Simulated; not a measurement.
# Ca2Si2K2Se8, RPBE: a self-consistent calculation at fixed positions

Program: an electronic-structure code (development build), plane waves with its own PAW datasets. The cell is a known structure type with other elements put in, at an estimated volume. It was generated, and needn't be a real material.

## Input

Lengths are in Å, energies in eV and positions fractional. Keys for the starting density, mixing and convergence are left out.

```yaml
crystal:
  lattice:
    - [6.522623, 0.0, 0.0]
    - [0.0, 6.680968, 0.0]
    - [-2.662298, 0.0, 8.277184]
  atoms:
    - { symbol: Ca, position: [0.27007, 0.21137, 0.44926] }
    - { symbol: Ca, position: [0.72993, 0.71137, 0.55074] }
    - { symbol: Si, position: [0.7165, 0.1785, 0.32] }
    - { symbol: Si, position: [0.2835, 0.6785, 0.68] }
    - { symbol: K, position: [0.2251, 0.1914, 0.934] }
    - { symbol: K, position: [0.7749, 0.6914, 0.066] }
    - { symbol: Se, position: [0.4811, 0.9418, 0.7095] }
    - { symbol: Se, position: [0.5189, 0.4418, 0.2905] }
    - { symbol: Se, position: [0.5205, 0.4424, 0.7267] }
    - { symbol: Se, position: [0.4795, 0.9424, 0.2733] }
    - { symbol: Se, position: [0.9116, 0.1777, 0.1645] }
    - { symbol: Se, position: [0.0884, 0.6777, 0.8355] }
    - { symbol: Se, position: [0.0858, 0.6324, 0.4343] }
    - { symbol: Se, position: [0.9142, 0.1324, 0.5657] }
kpoints:
  mp_grid: { grid: [3, 3, 2], shift: [0.5, 0.5, 0.0] }
magnetization:
  spin_polarized: false
scf:
  occupations: { method: fermi_dirac }
  lower_state_search: "off"
hamiltonian:
  pseudopotentials: { kind: paw }
  xc: rpbe
basis:
  ecutwfc: 420
```

## Result

- Free energy: -51817.2515 eV per cell, -3701.2322 eV per atom (its zero depends on the PAW datasets)
- Energy extrapolated to zero smearing: -51817.0777 eV per cell
- Valence electrons: 174
- k-points at the start of the run: 8
- Spin: not polarised

Electrons near each atom are the smooth valence density's integral over a sphere (radii in Å: Ca 1.40, Si 1.40, K 1.40, Se 1.40). The spheres may overlap, only waves up to 11 Å⁻¹ are summed, and the values aren't ionic charges.

| Atom | Electrons |
|---|---|
| Ca 1 | 8.51 |
| Ca 2 | 8.51 |
| Si 3 | 4.44 |
| Si 4 | 4.44 |
| K 5 | 7.83 |
| K 6 | 7.83 |
| Se 7 | 15.25 |
| Se 8 | 15.25 |
| Se 9 | 15.23 |
| Se 10 | 15.23 |
| Se 11 | 15.26 |
| Se 12 | 15.26 |
| Se 13 | 15.22 |
| Se 14 | 15.22 |

Long-wave Fourier components of the smooth valence density, as its integral over the cell times exp(-iG·r), in electrons:

| h k l | d, Å | Re | Im |
|---|---|---|---|
| 0 0 1 | 8.277 | -29.4 | 0.00 |
| 1 0 0 | 6.209 | -8.98 | 0.00 |
| 1 0 -1 | 5.911 | -6.73 | 0.00 |
| 0 1 1 | 5.199 | -16.8 | -4.76 |
| 0 1 -1 | 5.199 | 16.8 | 4.76 |
| 1 1 0 | 4.548 | 2.61 | 2.91 |
| 1 -1 0 | 4.548 | -2.61 | 2.91 |
| 1 1 -1 | 4.427 | 6.15 | -4.76 |
| 1 -1 -1 | 4.427 | -6.15 | -4.76 |
| 1 0 1 | 4.367 | 15.7 | 0.00 |
| 0 0 2 | 4.139 | -24.8 | 0.00 |
| 1 0 -2 | 4.066 | 16.0 | 0.00 |
| 1 1 1 | 3.655 | -10.3 | -6.22 |
| 1 -1 1 | 3.655 | 10.3 | -6.22 |

This state isn't known to be the ground state.
